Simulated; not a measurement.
# Sb2Eu2Mn2F2, PBE: a self-consistent calculation at fixed positions

Program: an electronic-structure code (development build), plane waves with its own PAW datasets. The cell is disordered. It was generated, and needn't be a real material.

## Input

Lengths are in Å, energies in eV and positions fractional. Keys for the starting density, mixing and convergence are left out.

```yaml
crystal:
  lattice:
    - [6.003504, 0.195706, 1.052901]
    - [-0.267473, 6.489032, -0.715916]
    - [-0.748169, -0.150853, 4.810794]
  atoms:
    - { symbol: Sb, position: [0.347776, 0.743663, 0.706423] }
    - { symbol: Sb, position: [0.223395, 0.567273, 0.171823] }
    - { symbol: Eu, position: [0.698514, 0.794148, 0.226071] }
    - { symbol: Eu, position: [0.912492, 0.457332, 0.655801] }
    - { symbol: Mn, position: [0.460034, 0.241215, 0.329506] }
    - { symbol: Mn, position: [0.61928, 0.094081, 0.795681] }
    - { symbol: F, position: [0.009364, 0.081666, 0.39367] }
    - { symbol: F, position: [0.262793, 0.058472, 0.965749] }
kpoints:
  mp_grid: { grid: [3, 3, 4], shift: [0.5, 0.0, 0.5] }
magnetization:
  spin_polarized: false
scf:
  occupations: { method: fermi_dirac }
  lower_state_search: "off"
hamiltonian:
  pseudopotentials: { kind: paw }
  xc: pbe
basis:
  ecutwfc: 420
```

## Result

- Free energy: -39898.5158 eV per cell, -4987.3145 eV per atom (its zero depends on the PAW datasets)
- Energy extrapolated to zero smearing: -39897.5243 eV per cell
- Valence electrons: 108
- k-points at the start of the run: 18
- Spin: not polarised

Electrons near each atom are the smooth valence density's integral over a sphere (radii in Å: Sb 1.40, Eu 1.40, Mn 1.40, F 0.96). The spheres may overlap, only waves up to 11 Å⁻¹ are summed, and the values aren't ionic charges.

| Atom | Electrons |
|---|---|
| Sb 1 | 13.13 |
| Sb 2 | 13.24 |
| Eu 3 | 14.74 |
| Eu 4 | 14.73 |
| Mn 5 | 13.94 |
| Mn 6 | 14.06 |
| F 7 | 6.60 |
| F 8 | 6.62 |

Long-wave Fourier components of the smooth valence density, as its integral over the cell times exp(-iG·r), in electrons:

| h k l | d, Å | Re | Im |
|---|---|---|---|
| 0 1 0 | 6.474 | 1.68 | 1.57 |
| 1 0 0 | 6.095 | -14.6 | -3.30 |
| 0 0 1 | 4.827 | -4.31 | -2.84 |
| 1 -1 0 | 4.495 | -19.7 | 6.67 |
| 1 1 0 | 4.383 | -12.4 | 9.99 |
| 0 1 -1 | 4.141 | 4.26 | 4.32 |
| 1 0 1 | 3.812 | -9.92 | -4.04 |
| 1 0 -1 | 3.757 | -1.47 | -8.42 |
| 0 1 1 | 3.646 | 7.48 | 8.78 |
| 1 -1 1 | 3.472 | 1.52 | -32.3 |
| 1 1 -1 | 3.381 | -21.3 | -1.46 |
| 0 2 0 | 3.237 | -2.39 | -17.1 |
| 1 -1 -1 | 3.133 | -1.41 | 36.1 |
| 1 1 1 | 3.125 | 12.3 | 11.5 |

This state isn't known to be the ground state.
